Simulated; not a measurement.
# Rh3Hf, HSE06: a self-consistent calculation at fixed positions

Program: an electronic-structure code (development build), plane waves with its own PAW datasets. The cell is a known structure type with other elements put in, at an estimated volume. It was generated, and needn't be a real material.

## Input

Lengths are in Å, energies in eV and positions fractional. Keys for the starting density, mixing and convergence are left out.

```yaml
crystal:
  lattice:
    - [3.905934, 0.0, 0.0]
    - [0.0, 3.905934, 0.0]
    - [0.0, 0.0, 3.905934]
  atoms:
    - { symbol: Rh, position: [0.0, 0.5, 0.5] }
    - { symbol: Rh, position: [0.5, 0.0, 0.5] }
    - { symbol: Rh, position: [0.5, 0.5, 0.0] }
    - { symbol: Hf, position: [0.0, 0.0, 0.0] }
kpoints:
  mp_grid: { grid: [3, 3, 3], shift: [0, 0, 0] }
magnetization:
  spin_polarized: false
scf:
  occupations: { method: cold, width: 0.1732 }
hamiltonian:
  pseudopotentials: { kind: paw }
  xc: hse06
basis:
  ecutwfc: 420
```

## Result

The hybrid ran on the mesh above. Its free energy and density were then corrected to a 5×5×5 mesh, by adding the change that a PBE run showed between the two meshes.

- Free energy: -34939.2739 eV per cell, -8734.8185 eV per atom (its zero depends on the PAW datasets)
- Valence electrons: 77
- k-points at the start of the run: 4
- Spin: not polarised

Electrons near each atom are the smooth valence density's integral over a sphere (radii in Å: Rh 1.40, Hf 1.40). The spheres may overlap, only waves up to 11 Å⁻¹ are summed, and the values aren't ionic charges.

| Atom | Electrons |
|---|---|
| Rh 1 | 16.50 |
| Rh 2 | 16.50 |
| Rh 3 | 16.50 |
| Hf 4 | 24.14 |

Long-wave Fourier components of the smooth valence density, as its integral over the cell times exp(-iG·r), in electrons:

| h k l | d, Å | Re | Im |
|---|---|---|---|
| 0 0 1 | 3.906 | 7.22 | 0.00 |
| 0 1 0 | 3.906 | 7.22 | 0.00 |
| 1 0 0 | 3.906 | 7.22 | 0.00 |
| 0 1 1 | 2.762 | 6.44 | 0.00 |
| 0 1 -1 | 2.762 | 6.44 | 0.00 |
| 1 0 1 | 2.762 | 6.44 | 0.00 |
| 1 0 -1 | 2.762 | 6.44 | 0.00 |
| 1 1 0 | 2.762 | 6.44 | 0.00 |
| 1 -1 0 | 2.762 | 6.44 | 0.00 |
| 1 1 1 | 2.255 | 37.3 | 0.00 |
| 1 1 -1 | 2.255 | 37.3 | 0.00 |
| 1 -1 1 | 2.255 | 37.3 | 0.00 |
| 1 -1 -1 | 2.255 | 37.3 | 0.00 |
| 0 0 2 | 1.953 | 31.0 | 0.00 |

This state isn't known to be the ground state.
